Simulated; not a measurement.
# Te8Cu4Cl4, a composed functional: a self-consistent calculation at fixed positions

Program: an electronic-structure code (development build), plane waves with its own PAW datasets. The cell is strained, with displaced atoms. It was generated, and needn't be a real material.

## Input

Lengths are in Å, energies in eV and positions fractional. Keys for the starting density, mixing and convergence are left out.

```yaml
crystal:
  lattice:
    - [8.010887, -0.066379, 0.056876]
    - [-0.039915, 4.874735, -0.006866]
    - [-2.445118, 0.005829, 10.515504]
  atoms:
    - { symbol: Te, position: [0.942639, 0.264379, 0.361644] }
    - { symbol: Te, position: [0.559295, 0.749635, 0.143389] }
    - { symbol: Te, position: [0.082354, 0.717078, 0.653309] }
    - { symbol: Te, position: [0.43562, 0.225851, 0.866749] }
    - { symbol: Cu, position: [0.084741, 0.629297, 0.258511] }
    - { symbol: Cu, position: [0.425458, 0.140274, 0.248237] }
    - { symbol: Cu, position: [0.913027, 0.383744, 0.739048] }
    - { symbol: Cu, position: [0.590265, 0.850075, 0.746092] }
    - { symbol: Te, position: [0.62823, 0.498424, 0.364371] }
    - { symbol: Te, position: [0.85468, 0.998162, 0.130233] }
    - { symbol: Te, position: [0.364596, 0.486867, 0.62843] }
    - { symbol: Te, position: [0.139289, 0.987901, 0.851155] }
    - { symbol: Cl, position: [0.206404, 0.402598, 0.124762] }
    - { symbol: Cl, position: [0.285325, 0.870929, 0.384323] }
    - { symbol: Cl, position: [0.787159, 0.610267, 0.894154] }
    - { symbol: Cl, position: [0.705713, 0.095666, 0.60298] }
kpoints:
  mp_grid: { grid: [3, 4, 2], shift: [0.0, 0.5, 0.0] }
magnetization:
  spin_polarized: false
scf:
  occupations: { method: gaussian, width: 0.0199 }
  lower_state_search: "off"
hamiltonian:
  pseudopotentials: { kind: paw }
  xc: { exchange: r2scan, correlation: pbe }
basis:
  ecutwfc: 500
```

## Result

- Free energy: -86816.1026 eV per cell, -5426.0064 eV per atom (its zero depends on the PAW datasets)
- Energy extrapolated to zero smearing: -86816.1026 eV per cell
- Valence electrons: 232
- k-points at the start of the run: 12
- Spin: not polarised

Electrons near each atom are the smooth valence density's integral over a sphere (radii in Å: Te 1.40, Cu 1.40, Cl 1.28). The spheres may overlap, only waves up to 11 Å⁻¹ are summed, and the values aren't ionic charges.

| Atom | Electrons |
|---|---|
| Te 1 | 14.10 |
| Te 2 | 14.18 |
| Te 3 | 14.35 |
| Te 4 | 14.12 |
| Cu 5 | 18.78 |
| Cu 6 | 18.56 |
| Cu 7 | 18.51 |
| Cu 8 | 18.52 |
| Te 9 | 14.14 |
| Te 10 | 14.07 |
| Te 11 | 14.11 |
| Te 12 | 14.27 |
| Cl 13 | 6.32 |
| Cl 14 | 6.33 |
| Cl 15 | 6.28 |
| Cl 16 | 6.29 |

Long-wave Fourier components of the smooth valence density, as its integral over the cell times exp(-iG·r), in electrons:

| h k l | d, Å | Re | Im |
|---|---|---|---|
| 0 0 1 | 10.533 | -2.82 | -0.15 |
| 1 0 0 | 7.815 | -2.42 | -0.83 |
| 1 0 -1 | 7.062 | -3.77 | -0.70 |
| 1 0 1 | 5.705 | -7.35 | 4.18 |
| 0 0 2 | 5.266 | -83.1 | -1.48 |
| 1 0 -2 | 4.893 | -5.19 | 1.19 |
| 0 1 0 | 4.874 | -5.77 | 2.74 |
| 0 1 -1 | 4.428 | 27.7 | 1.10 |
| 0 1 1 | 4.419 | 20.4 | 2.05 |
| 1 -1 0 | 4.167 | -15.8 | 0.29 |
| 1 1 0 | 4.105 | -15.5 | 2.52 |
| 1 -1 -1 | 4.037 | 24.2 | -2.87 |
| 1 1 -1 | 3.987 | -28.9 | 3.17 |
| 1 0 2 | 3.981 | -0.47 | 3.75 |

This state isn't known to be the ground state.
